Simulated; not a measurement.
# F6Cu2Bi2, r2SCAN: a self-consistent calculation at fixed positions

Program: an electronic-structure code (development build), plane waves with its own PAW datasets. The cell is a known structure type with other elements put in, then strained and with its atoms displaced. It was generated, and needn't be a real material.

## Input

Lengths are in Å, energies in eV and positions fractional. Keys for the starting density, mixing and convergence are left out.

```yaml
crystal:
  lattice:
    - [5.362417, 0.002441, 0.001694]
    - [0.004081, 8.962198, 6.5e-05]
    - [0.001045, 2.4e-05, 3.309721]
  atoms:
    - { symbol: F, position: [0.27191, 0.083057, 0.522142] }
    - { symbol: F, position: [0.728921, 0.923403, 0.503957] }
    - { symbol: F, position: [0.248702, 0.427754, 0.515371] }
    - { symbol: F, position: [0.745035, 0.593181, 0.510145] }
    - { symbol: Cu, position: [0.505095, 0.004833, 0.019918] }
    - { symbol: Cu, position: [0.490632, 0.496004, 0.972154] }
    - { symbol: Bi, position: [0.025447, 0.254983, 0.492821] }
    - { symbol: Bi, position: [0.939626, 0.746296, 0.510934] }
    - { symbol: F, position: [0.84969, 0.243747, 0.994351] }
    - { symbol: F, position: [0.158344, 0.747243, 0.994852] }
kpoints:
  mp_grid: { grid: [4, 2, 5], shift: [0.0, 0.5, 0.5] }
magnetization:
  spin_polarized: false
scf:
  occupations: { method: gaussian, width: 0.0115 }
  lower_state_search: "off"
hamiltonian:
  pseudopotentials: { kind: paw }
  xc: r2scan
basis:
  ecutwfc: 500
```

## Result

- Free energy: -42930.2795 eV per cell, -4293.0280 eV per atom (its zero depends on the PAW datasets)
- Energy extrapolated to zero smearing: -42930.2792 eV per cell
- Valence electrons: 110
- k-points at the start of the run: 20
- Spin: not polarised

Electrons near each atom are the smooth valence density's integral over a sphere (radii in Å: F 0.96, Cu 1.40, Bi 1.40). The spheres may overlap, only waves up to 11 Å⁻¹ are summed, and the values aren't ionic charges.

| Atom | Electrons |
|---|---|
| F 1 | 6.76 |
| F 2 | 6.82 |
| F 3 | 6.80 |
| F 4 | 6.96 |
| Cu 5 | 18.21 |
| Cu 6 | 18.18 |
| Bi 7 | 13.51 |
| Bi 8 | 13.91 |
| F 9 | 6.96 |
| F 10 | 6.86 |

Long-wave Fourier components of the smooth valence density, as its integral over the cell times exp(-iG·r), in electrons:

| h k l | d, Å | Re | Im |
|---|---|---|---|
| 0 1 0 | 8.962 | -0.43 | -0.42 |
| 1 0 0 | 5.362 | -6.74 | 1.77 |
| 1 1 0 | 4.604 | -9.44 | 2.38 |
| 1 -1 0 | 4.600 | 5.77 | 2.23 |
| 0 2 0 | 4.481 | 12.4 | -1.74 |
| 1 2 0 | 3.440 | -54.5 | -2.76 |
| 1 -2 0 | 3.437 | -55.9 | -3.25 |
| 0 0 1 | 3.310 | 1.54 | 3.15 |
| 0 1 1 | 3.105 | 0.00 | -5.57 |
| 0 1 -1 | 3.105 | 1.08 | 3.24 |
| 0 3 0 | 2.987 | 1.45 | -2.58 |
| 1 0 1 | 2.817 | -34.1 | -2.59 |
| 1 0 -1 | 2.816 | -35.5 | -1.62 |
| 1 1 1 | 2.688 | 22.9 | 5.54 |

This state isn't known to be the ground state.
